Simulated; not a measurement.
# W4Mg4, PBE: a self-consistent calculation at fixed positions

Program: an electronic-structure code (development build), plane waves with its own PAW datasets. The cell is disordered. It was generated, and needn't be a real material.

## Input

Lengths are in Å, energies in eV and positions fractional. Keys for the starting density, mixing and convergence are left out.

```yaml
crystal:
  lattice:
    - [6.123225, -0.258052, -0.66333]
    - [-0.630533, 7.405806, 0.288839]
    - [0.811222, 0.589139, 5.902593]
  atoms:
    - { symbol: W, position: [0.743642, 0.11644, 0.915609] }
    - { symbol: W, position: [0.053141, 0.942106, 0.553876] }
    - { symbol: W, position: [0.072279, 0.669361, 0.119216] }
    - { symbol: W, position: [0.536954, 0.818225, 0.369014] }
    - { symbol: Mg, position: [0.250194, 0.271624, 0.178064] }
    - { symbol: Mg, position: [0.472994, 0.45046, 0.72558] }
    - { symbol: Mg, position: [0.987727, 0.504344, 0.650889] }
    - { symbol: Mg, position: [0.702346, 0.246813, 0.390387] }
kpoints:
  mp_grid: { grid: [3, 3, 3], shift: [0.5, 0.0, 0.0] }
magnetization:
  spin_polarized: false
scf:
  occupations: { method: fermi_dirac }
  lower_state_search: "off"
hamiltonian:
  pseudopotentials: { kind: paw }
  xc: pbe
basis:
  ecutwfc: 420
```

## Result

- Free energy: -49212.6110 eV per cell, -6151.5764 eV per atom (its zero depends on the PAW datasets)
- Energy extrapolated to zero smearing: -49212.3666 eV per cell
- Valence electrons: 96
- k-points at the start of the run: 14
- Spin: not polarised

Electrons near each atom are the smooth valence density's integral over a sphere (radii in Å: W 1.40, Mg 1.40). The spheres may overlap, only waves up to 11 Å⁻¹ are summed, and the values aren't ionic charges.

| Atom | Electrons |
|---|---|
| W 1 | 11.76 |
| W 2 | 11.72 |
| W 3 | 11.71 |
| W 4 | 11.70 |
| Mg 5 | 8.68 |
| Mg 6 | 8.73 |
| Mg 7 | 8.76 |
| Mg 8 | 8.78 |

Long-wave Fourier components of the smooth valence density, as its integral over the cell times exp(-iG·r), in electrons:

| h k l | d, Å | Re | Im |
|---|---|---|---|
| 0 1 0 | 7.313 | 0.97 | -2.62 |
| 1 0 0 | 6.107 | 7.25 | 4.27 |
| 0 0 1 | 5.935 | -9.78 | -4.35 |
| 1 -1 0 | 5.031 | -10.2 | 1.98 |
| 0 1 1 | 4.931 | 1.48 | -12.7 |
| 1 1 0 | 4.406 | 8.58 | 17.2 |
| 1 0 1 | 4.347 | -4.67 | 1.33 |
| 0 1 -1 | 4.343 | -8.12 | 0.36 |
| 1 0 -1 | 4.171 | 8.80 | -6.89 |
| 1 -1 -1 | 3.946 | -7.09 | -0.65 |
| 1 -1 1 | 3.738 | -0.61 | 8.51 |
| 1 1 1 | 3.735 | -9.00 | 28.0 |
| 0 2 0 | 3.657 | -4.09 | 2.09 |
| 1 1 -1 | 3.369 | -2.35 | 1.79 |

This state isn't known to be the ground state.
